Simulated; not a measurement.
# SeZr8, r2SCAN with spin-orbit coupling: a self-consistent calculation at fixed positions

Program: an electronic-structure code (development build), plane waves with its own PAW datasets. The cell is a known structure type with other elements put in, at an estimated volume. It was generated, and needn't be a real material.

## Input

Lengths are in Å, energies in eV and positions fractional. Keys for the starting density, mixing and convergence are left out.

```yaml
crystal:
  lattice:
    - [8.088339, 0.0, 0.0]
    - [-4.04417, 7.004708, 0.0]
    - [0.0, 0.0, 3.313523]
  atoms:
    - { symbol: Se, position: [0.0, 0.0, 0.5] }
    - { symbol: Zr, position: [0.6135, 0.0, 0.5] }
    - { symbol: Zr, position: [0.3865, 0.3865, 0.5] }
    - { symbol: Zr, position: [0.0, 0.6135, 0.5] }
    - { symbol: Zr, position: [0.3333, 0.6667, 0.0] }
    - { symbol: Zr, position: [0.6667, 0.3333, 0.0] }
    - { symbol: Zr, position: [0.277, 0.0, 0.0] }
    - { symbol: Zr, position: [0.723, 0.723, 0.0] }
    - { symbol: Zr, position: [0.0, 0.277, 0.0] }
kpoints:
  mp_grid: { grid: [3, 3, 5], shift: [0.0, 0.0, 0.5] }
magnetization:
  noncollinear: true
  spin_orbit: true
scf:
  occupations: { method: fermi_dirac }
hamiltonian:
  pseudopotentials: { kind: paw_fr }
  xc: r2scan
basis:
  ecutwfc: 500
```

## Result

- Free energy: -38996.8634 eV per cell, -4332.9848 eV per atom (its zero depends on the PAW datasets)
- Energy extrapolated to zero smearing: -38996.7160 eV per cell
- Valence electrons: 112
- k-points at the start of the run: 12
- Spin: spinor wavefunctions, with every site's spin moment under 0.01 μB

Electrons near each atom are the smooth valence density's integral over a sphere (radii in Å: Se 1.40, Zr 1.40). The spheres may overlap, only waves up to 11 Å⁻¹ are summed, and the values aren't ionic charges.

| Atom | Electrons |
|---|---|
| Se 1 | 15.34 |
| Zr 2 | 10.10 |
| Zr 3 | 10.10 |
| Zr 4 | 10.10 |
| Zr 5 | 10.30 |
| Zr 6 | 10.30 |
| Zr 7 | 10.12 |
| Zr 8 | 10.12 |
| Zr 9 | 10.12 |

Long-wave Fourier components of the smooth valence density, as its integral over the cell times exp(-iG·r), in electrons:

| h k l | d, Å | Re | Im |
|---|---|---|---|
| 0 1 0 | 7.005 | 5.84 | 0.00 |
| 1 0 0 | 7.005 | 5.84 | 0.00 |
| 1 -1 0 | 7.005 | 5.83 | 0.00 |
| 1 1 0 | 4.044 | 7.54 | -0.03 |
| 1 -2 0 | 4.044 | 7.54 | -0.03 |
| 2 -1 0 | 4.044 | 7.54 | 0.03 |
| 0 2 0 | 3.502 | 7.80 | 0.00 |
| 2 0 0 | 3.502 | 7.80 | 0.00 |
| 2 -2 0 | 3.502 | 7.81 | 0.00 |
| 0 0 1 | 3.313 | 2.25 | 0.00 |
| 0 1 1 | 2.995 | -9.88 | 0.00 |
| 0 1 -1 | 2.995 | -9.88 | 0.00 |
| 1 0 1 | 2.995 | -9.88 | 0.00 |
| 1 0 -1 | 2.995 | -9.88 | 0.00 |

This state isn't known to be the ground state.
